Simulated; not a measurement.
# Si4Zr3PdTe4, r2SCAN: a self-consistent calculation at fixed positions

Program: an electronic-structure code (development build), plane waves with its own PAW datasets. The cell is a crystal's, with a point defect. It was generated, and needn't be a real material.

## Input

Lengths are in Å, energies in eV and positions fractional. Keys for the starting density, mixing and convergence are left out.

```yaml
crystal:
  lattice:
    - [7.135595, 0.021665, 0.189593]
    - [0.010832, 3.677636, -0.003752]
    - [3.811696, 0.001178, 9.471738]
  atoms:
    - { symbol: Si, position: [0.002573, 0.002534, 0.004014] }
    - { symbol: Si, position: [0.512287, 0.006586, 0.991203] }
    - { symbol: Si, position: [0.247788, 0.473944, 0.99666] }
    - { symbol: Si, position: [0.728875, 0.504254, 0.007419] }
    - { symbol: Zr, position: [0.373154, 0.513436, 0.228933] }
    - { symbol: Pd, position: [0.887155, 0.487202, 0.23104] }
    - { symbol: Zr, position: [0.366748, 0.017145, 0.767243] }
    - { symbol: Zr, position: [0.857852, 0.007889, 0.775667] }
    - { symbol: Te, position: [0.189545, 0.491546, 0.63981] }
    - { symbol: Te, position: [0.698534, 0.522537, 0.634872] }
    - { symbol: Te, position: [0.072875, 0.012829, 0.365928] }
    - { symbol: Te, position: [0.566187, 0.991774, 0.359067] }
kpoints:
  mp_grid: { grid: [3, 5, 2], shift: [0.0, 0.5, 0.5] }
magnetization:
  spin_polarized: false
scf:
  occupations: { method: fermi_dirac, width: 0.1406 }
  lower_state_search: "off"
hamiltonian:
  pseudopotentials: { kind: paw }
  xc: r2scan
basis:
  ecutwfc: 500
```

## Result

- Free energy: -50112.7466 eV per cell, -4176.0622 eV per atom (its zero depends on the PAW datasets)
- Energy extrapolated to zero smearing: -50112.5994 eV per cell
- Valence electrons: 134
- k-points at the start of the run: 15
- Spin: not polarised

Electrons near each atom are the smooth valence density's integral over a sphere (radii in Å: Si 1.40, Zr 1.40, Pd 1.40, Te 1.40). The spheres may overlap, only waves up to 11 Å⁻¹ are summed, and the values aren't ionic charges.

| Atom | Electrons |
|---|---|
| Si 1 | 3.34 |
| Si 2 | 3.62 |
| Si 3 | 3.47 |
| Si 4 | 3.51 |
| Zr 5 | 10.19 |
| Pd 6 | 17.23 |
| Zr 7 | 10.15 |
| Zr 8 | 10.19 |
| Te 9 | 14.35 |
| Te 10 | 14.35 |
| Te 11 | 14.26 |
| Te 12 | 14.18 |

Long-wave Fourier components of the smooth valence density, as its integral over the cell times exp(-iG·r), in electrons:

| h k l | d, Å | Re | Im |
|---|---|---|---|
| 0 0 1 | 9.367 | -18.4 | -6.11 |
| 1 0 1 | 6.782 | 2.84 | -3.80 |
| 1 0 0 | 6.549 | 4.98 | 3.66 |
| 1 0 2 | 4.824 | -3.20 | -4.68 |
| 0 0 2 | 4.684 | -37.9 | -1.04 |
| 1 0 -1 | 4.579 | -3.28 | 5.53 |
| 0 1 0 | 3.678 | -6.09 | -1.32 |
| 2 0 1 | 3.564 | 5.85 | -3.67 |
| 0 1 -1 | 3.426 | -0.24 | -2.10 |
| 0 1 1 | 3.421 | -0.76 | 0.29 |
| 2 0 2 | 3.391 | 4.28 | 0.29 |
| 1 0 3 | 3.391 | -7.08 | 1.86 |
| 2 0 0 | 3.274 | -2.83 | 2.20 |
| 1 0 -2 | 3.247 | -5.07 | -1.77 |

This state isn't known to be the ground state.
